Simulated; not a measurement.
# Zn4P4Ca2, PBE: a self-consistent calculation at fixed positions

Program: an electronic-structure code (development build), plane waves with its own PAW datasets. The cell is a slab in vacuum. It was generated, and needn't be a real material.

## Input

Lengths are in Å, energies in eV and positions fractional. Keys for the starting density, mixing and convergence are left out.

```yaml
crystal:
  lattice:
    - [6.627794, 0.0, 0.0]
    - [0.166005, -3.890012, 0.0]
    - [0.0, 0.0, 23.0588966]
  atoms:
    - { symbol: Zn, position: [0.622251, 0.43066, 0.37157536] }
    - { symbol: Zn, position: [0.654111, 0.899914, 0.52772896] }
    - { symbol: Zn, position: [0.383201, 0.872696, 0.43154718] }
    - { symbol: Zn, position: [0.388599, 0.382094, 0.58035383] }
    - { symbol: P, position: [0.254678, 0.393508, 0.3716353] }
    - { symbol: P, position: [0.265526, 0.918229, 0.52867332] }
    - { symbol: P, position: [0.749451, 0.910175, 0.42435454] }
    - { symbol: P, position: [0.75623, 0.433243, 0.58400946] }
    - { symbol: Ca, position: [0.013713, 0.386892, 0.48090539] }
    - { symbol: Ca, position: [0.053299, 0.90872, 0.62842464] }
kpoints:
  mp_grid: { grid: [3, 5, 1], shift: [0.0, 0.0, 0.0] }
magnetization:
  spin_polarized: false
scf:
  occupations: { method: fermi_dirac }
hamiltonian:
  pseudopotentials: { kind: paw }
  xc: pbe
basis:
  ecutwfc: 420
```

## Result

- Free energy: -19935.1904 eV per cell, -1993.5190 eV per atom (its zero depends on the PAW datasets)
- Energy extrapolated to zero smearing: -19935.1220 eV per cell
- Valence electrons: 88
- k-points at the start of the run: 8
- Spin: not polarised

Electrons near each atom are the smooth valence density's integral over a sphere (radii in Å: Zn 1.40, P 1.39, Ca 1.40). The spheres may overlap, only waves up to 11 Å⁻¹ are summed, and the values aren't ionic charges.

| Atom | Electrons |
|---|---|
| Zn 1 | 11.21 |
| Zn 2 | 11.40 |
| Zn 3 | 11.42 |
| Zn 4 | 11.34 |
| P 5 | 4.26 |
| P 6 | 4.74 |
| P 7 | 4.57 |
| P 8 | 4.56 |
| Ca 9 | 8.55 |
| Ca 10 | 8.46 |

Long-wave Fourier components of the smooth valence density, as its integral over the cell times exp(-iG·r), in electrons:

| h k l | d, Å | Re | Im |
|---|---|---|---|
| 0 0 1 | 23.059 | -74.7 | -2.35 |
| 0 0 2 | 11.529 | 42.3 | 2.19 |
| 0 0 3 | 7.686 | -7.76 | 0.93 |
| 1 0 0 | 6.622 | -14.5 | -1.30 |
| 1 0 1 | 6.364 | 16.2 | 9.57 |
| 1 0 -1 | 6.364 | 9.01 | -7.57 |
| 0 0 4 | 5.765 | -13.9 | -5.03 |
| 1 0 2 | 5.742 | -11.9 | -10.6 |
| 1 0 -2 | 5.742 | -2.95 | 10.3 |
| 1 0 3 | 5.017 | 1.82 | 2.65 |
| 1 0 -3 | 5.017 | -1.04 | -4.82 |
| 0 0 5 | 4.612 | 17.7 | 7.37 |
| 1 0 4 | 4.348 | 10.9 | 10.5 |
| 1 0 -4 | 4.348 | 2.22 | -4.46 |

This state isn't known to be the ground state.
